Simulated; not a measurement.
# Cl8Er2RbCs3, PBE: a self-consistent calculation at fixed positions

Program: an electronic-structure code (development build), plane waves with its own PAW datasets. The cell is a crystal's, with a point defect. It was generated, and needn't be a real material.

## Input

Lengths are in Å, energies in eV and positions fractional. Keys for the starting density, mixing and convergence are left out.

```yaml
crystal:
  lattice:
    - [-0.014474, 10.86763, 0.088589]
    - [5.513689, -0.007237, 0.051334]
    - [2.679028, -2.790793, -8.51026]
  atoms:
    - { symbol: Cl, position: [0.906736, 0.175309, 0.667171] }
    - { symbol: Cl, position: [0.406376, 0.198177, 0.655893] }
    - { symbol: Cl, position: [0.576468, 0.862667, 0.324379] }
    - { symbol: Cl, position: [0.08172, 0.842398, 0.31764] }
    - { symbol: Er, position: [0.989848, 0.952114, 0.996983], spin: 3.0 }
    - { symbol: Er, position: [0.516429, 0.993461, 0.015202], spin: -3.0 }
    - { symbol: Rb, position: [0.308041, 0.356113, 0.280235] }
    - { symbol: Cs, position: [0.81124, 0.33451, 0.289414] }
    - { symbol: Cs, position: [0.179855, 0.636139, 0.714149] }
    - { symbol: Cs, position: [0.662952, 0.632592, 0.693382] }
    - { symbol: Cl, position: [0.001914, 0.520414, 0.002578] }
    - { symbol: Cl, position: [0.50535, 0.488414, 0.021118] }
    - { symbol: Cl, position: [0.253364, 0.021451, 0.982276] }
    - { symbol: Cl, position: [0.758345, 0.001246, 0.005268] }
kpoints:
  mp_grid: { grid: [2, 4, 2], shift: [0.5, 0.5, 0.0] }
magnetization:
  spin_polarized: true
scf:
  occupations: { method: fermi_dirac }
hamiltonian:
  pseudopotentials: { kind: paw }
  xc: pbe
basis:
  ecutwfc: 420
```

## Result

- Free energy: -53118.8671 eV per cell, -3794.2048 eV per atom (its zero depends on the PAW datasets)
- Energy extrapolated to zero smearing: -53118.6672 eV per cell
- Valence electrons: 136
- k-points at the start of the run: 8
- Spin: collinear
- Total spin moment of the cell: about 0.0 μB

Electrons near each atom are the smooth valence density's integral over a sphere (radii in Å: Cl 1.28, Er 1.40, Rb 1.40, Cs 1.40). The spheres may overlap, only waves up to 11 Å⁻¹ are summed, and the values aren't ionic charges. The spin moments are the program's own, from other spheres that don't overlap.

| Atom | Electrons | Spin moment, μB |
|---|---|---|
| Cl 1 | 6.21 | 0.00 |
| Cl 2 | 6.19 | 0.00 |
| Cl 3 | 6.24 | 0.00 |
| Cl 4 | 6.22 | 0.00 |
| Er 5 | 20.13 | 2.11 |
| Er 6 | 20.02 | -2.09 |
| Rb 7 | 7.43 | 0.00 |
| Cs 8 | 6.69 | 0.00 |
| Cs 9 | 6.68 | 0.00 |
| Cs 10 | 6.68 | 0.00 |
| Cl 11 | 6.32 | 0.00 |
| Cl 12 | 6.26 | 0.00 |
| Cl 13 | 6.24 | 0.00 |
| Cl 14 | 6.30 | 0.00 |

Long-wave Fourier components of the smooth valence density, as its integral over the cell times exp(-iG·r), in electrons:

| h k l | d, Å | Re | Im |
|---|---|---|---|
| 1 0 0 | 10.303 | -0.47 | 2.71 |
| 0 0 1 | 8.512 | 46.5 | -3.27 |
| 1 0 -1 | 7.914 | 0.52 | -0.01 |
| 1 0 1 | 5.728 | 1.98 | 5.29 |
| 0 1 0 | 5.274 | 32.7 | 2.95 |
| 0 1 1 | 5.216 | 33.4 | 3.95 |
| 2 0 -1 | 5.201 | 35.6 | 0.30 |
| 2 0 0 | 5.152 | 31.5 | -1.45 |
| 1 1 0 | 4.877 | -0.53 | 10.6 |
| 1 -1 -1 | 4.865 | -1.01 | -5.19 |
| 1 -1 0 | 4.531 | 1.10 | -1.38 |
| 1 1 1 | 4.468 | 0.50 | 11.0 |
| 1 0 -2 | 4.467 | -2.09 | -1.28 |
| 0 0 2 | 4.256 | 25.2 | -5.53 |

This state isn't known to be the ground state. An open f shell has many self-consistent states, and a run often ends in a higher one.
